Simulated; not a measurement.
# Co2Li2P2, r2SCAN: a self-consistent calculation at fixed positions

Program: an electronic-structure code (development build), plane waves with its own PAW datasets. The cell is a known structure type with other elements put in, then strained and with its atoms displaced. It was generated, and needn't be a real material.

## Input

Lengths are in Å, energies in eV and positions fractional. Keys for the starting density, mixing and convergence are left out.

```yaml
crystal:
  lattice:
    - [3.673604, 0.00985, -0.000884]
    - [0.00985, 3.780003, -0.004049]
    - [-0.001442, -0.006607, 6.299471]
  atoms:
    - { symbol: Co, position: [0.955098, 0.966079, 0.974327] }
    - { symbol: Co, position: [0.520122, 0.518978, 0.992621] }
    - { symbol: Li, position: [0.50209, 0.026501, 0.735124] }
    - { symbol: Li, position: [0.008175, 0.497411, 0.245787] }
    - { symbol: P, position: [0.400234, 0.954276, 0.193294] }
    - { symbol: P, position: [0.947381, 0.527596, 0.742171] }
kpoints:
  mp_grid: { grid: [5, 5, 3], shift: [0.0, 0.5, 0.5] }
magnetization:
  spin_polarized: false
scf:
  occupations: { method: fermi_dirac }
  lower_state_search: "off"
hamiltonian:
  pseudopotentials: { kind: paw }
  xc: r2scan
basis:
  ecutwfc: 500
```

## Result

- Free energy: -12193.3288 eV per cell, -2032.2215 eV per atom (its zero depends on the PAW datasets)
- Energy extrapolated to zero smearing: -12193.2705 eV per cell
- Valence electrons: 50
- k-points at the start of the run: 38
- Spin: not polarised

Electrons near each atom are the smooth valence density's integral over a sphere (radii in Å: Co 1.39, Li 1.40, P 1.39). The spheres may overlap, only waves up to 11 Å⁻¹ are summed, and the values aren't ionic charges.

| Atom | Electrons |
|---|---|
| Co 1 | 17.27 |
| Co 2 | 17.23 |
| Li 3 | 3.14 |
| Li 4 | 3.11 |
| P 5 | 4.94 |
| P 6 | 4.68 |

Long-wave Fourier components of the smooth valence density, as its integral over the cell times exp(-iG·r), in electrons:

| h k l | d, Å | Re | Im |
|---|---|---|---|
| 0 0 1 | 6.300 | 32.4 | 3.50 |
| 0 1 0 | 3.780 | -0.33 | 5.50 |
| 1 0 0 | 3.674 | -0.08 | 4.84 |
| 0 1 -1 | 3.244 | 0.23 | 3.15 |
| 0 1 1 | 3.238 | 0.18 | 5.99 |
| 1 0 -1 | 3.174 | 1.57 | 3.83 |
| 1 0 1 | 3.173 | -3.55 | 5.76 |
| 0 0 2 | 3.150 | 17.9 | 3.35 |
| 1 1 0 | 2.641 | 16.4 | 1.85 |
| 1 -1 0 | 2.627 | 17.8 | -0.47 |
| 1 1 -1 | 2.438 | 21.9 | 0.50 |
| 1 1 1 | 2.434 | 18.8 | 3.88 |
| 1 -1 1 | 2.426 | 22.3 | 2.92 |
| 1 -1 -1 | 2.424 | 21.4 | -1.76 |

This state isn't known to be the ground state.
